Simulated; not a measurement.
# PrPd, PBE0: a self-consistent calculation at fixed positions

Program: an electronic-structure code (development build), plane waves with its own PAW datasets. The cell is a known structure type with other elements put in, at an estimated volume. It was generated, and needn't be a real material.

## Input

Lengths are in Å, energies in eV and positions fractional. Keys for the starting density, mixing and convergence are left out.

```yaml
crystal:
  lattice:
    - [3.568319, 0.0, 0.0]
    - [0.0, 3.568319, 0.0]
    - [0.0, 0.0, 3.568319]
  atoms:
    - { symbol: Pr, position: [0.5, 0.5, 0.5] }
    - { symbol: Pd, position: [0.0, 0.0, 0.0] }
kpoints:
  mp_grid: { grid: [3, 3, 3], shift: [0, 0, 0] }
magnetization:
  spin_polarized: false
scf:
  occupations: { method: fermi_dirac, width: 0.0761 }
hamiltonian:
  pseudopotentials: { kind: paw }
  xc: pbe0
basis:
  ecutwfc: 420
```

## Result

The hybrid ran on the mesh above. Its free energy and density were then corrected to a 5×5×5 mesh, by adding the change that a PBE run showed between the two meshes.

- Free energy: -13911.1396 eV per cell, -6955.5698 eV per atom (its zero depends on the PAW datasets)
- Valence electrons: 31
- Spin: not polarised

Electrons near each atom are the smooth valence density's integral over a sphere (radii in Å: Pr 1.40, Pd 1.40). The spheres may overlap, only waves up to 11 Å⁻¹ are summed, and the values aren't ionic charges.

| Atom | Electrons |
|---|---|
| Pr 1 | 10.40 |
| Pd 2 | 17.37 |

Long-wave Fourier components of the smooth valence density, as the integral over the cell of the density times exp(-iG·r), in electrons:

| h k l | d, Å | Re | Im |
|---|---|---|---|
| 0 0 1 | 3.568 | 6.34 | 0.00 |
| 0 1 0 | 3.568 | 6.37 | 0.00 |
| 1 0 0 | 3.568 | 6.34 | 0.00 |
| 0 1 1 | 2.523 | 14.1 | 0.00 |
| 0 1 -1 | 2.523 | 14.1 | 0.00 |
| 1 0 1 | 2.523 | 14.1 | 0.00 |
| 1 0 -1 | 2.523 | 14.1 | 0.00 |
| 1 1 0 | 2.523 | 14.1 | 0.00 |
| 1 -1 0 | 2.523 | 14.1 | 0.00 |
| 1 1 1 | 2.060 | 4.96 | 0.00 |
| 1 1 -1 | 2.060 | 4.92 | 0.00 |
| 1 -1 1 | 2.060 | 4.96 | 0.00 |
| 1 -1 -1 | 2.060 | 4.98 | 0.00 |
| 0 0 2 | 1.784 | 7.64 | 0.00 |

A later search on this cell and these settings reached a lower state, so the state above isn't the ground state. Spin polarisation was switched off, and a magnetic state may lie much lower.
